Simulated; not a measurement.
# Pd4Ti2, PBE: a self-consistent calculation at fixed positions

Program: an electronic-structure code (development build), plane waves with its own PAW datasets. The cell is a known structure type with other elements put in, at an estimated volume. It was generated, and needn't be a real material.

## Input

Lengths are in Å, energies in eV and positions fractional. Keys for the starting density, mixing and convergence are left out.

```yaml
crystal:
  lattice:
    - [0.0, 3.502564, 3.502564]
    - [3.502564, 0.0, 3.502564]
    - [3.502564, 3.502564, 0.0]
  atoms:
    - { symbol: Pd, position: [0.5, 0.5, 0.5] }
    - { symbol: Pd, position: [0.0, 0.5, 0.5] }
    - { symbol: Pd, position: [0.5, 0.5, 0.0] }
    - { symbol: Pd, position: [0.5, 0.0, 0.5] }
    - { symbol: Ti, position: [0.125, 0.125, 0.125] }
    - { symbol: Ti, position: [0.875, 0.875, 0.875] }
kpoints:
  mp_grid: { grid: [5, 5, 5], shift: [0.0, 0.0, 0.0] }
magnetization:
  spin_polarized: false
scf:
  occupations: { method: fermi_dirac, width: 0.1204 }
  lower_state_search: "off"
hamiltonian:
  pseudopotentials: { kind: paw }
  xc: pbe
basis:
  ecutwfc: 420
```

## Result

- Free energy: -32891.2701 eV per cell, -5481.8783 eV per atom (its zero depends on the PAW datasets)
- Energy extrapolated to zero smearing: -32891.0994 eV per cell
- Valence electrons: 96
- k-points at the start of the run: 10
- Spin: not polarised

Electrons near each atom are the smooth valence density's integral over a sphere (radii in Å: Pd 1.40, Ti 1.40). The spheres may overlap, only waves up to 11 Å⁻¹ are summed, and the values aren't ionic charges.

| Atom | Electrons |
|---|---|
| Pd 1 | 17.90 |
| Pd 2 | 17.90 |
| Pd 3 | 17.90 |
| Pd 4 | 17.90 |
| Ti 5 | 10.82 |
| Ti 6 | 10.82 |

Long-wave Fourier components of the smooth valence density, as its integral over the cell times exp(-iG·r), in electrons:

| h k l | d, Å | Re | Im |
|---|---|---|---|
| 0 0 1 | 4.044 | -15.5 | 0.00 |
| 0 1 0 | 4.044 | -15.5 | 0.00 |
| 1 0 0 | 4.044 | -15.5 | 0.00 |
| 1 1 1 | 4.044 | 15.5 | 0.00 |
| 0 1 -1 | 2.477 | 12.1 | 0.00 |
| 1 0 -1 | 2.477 | 12.1 | 0.00 |
| 1 1 2 | 2.477 | -12.1 | 0.00 |
| 1 2 1 | 2.477 | -12.1 | 0.00 |
| 1 -1 0 | 2.477 | 12.1 | 0.00 |
| 2 1 1 | 2.477 | -12.1 | 0.00 |
| 0 2 1 | 2.112 | -23.2 | 0.00 |
| 1 2 2 | 2.112 | -23.2 | 0.00 |
| 2 0 1 | 2.112 | -23.2 | 0.00 |
| 2 1 2 | 2.112 | -23.2 | 0.00 |

This state isn't known to be the ground state.
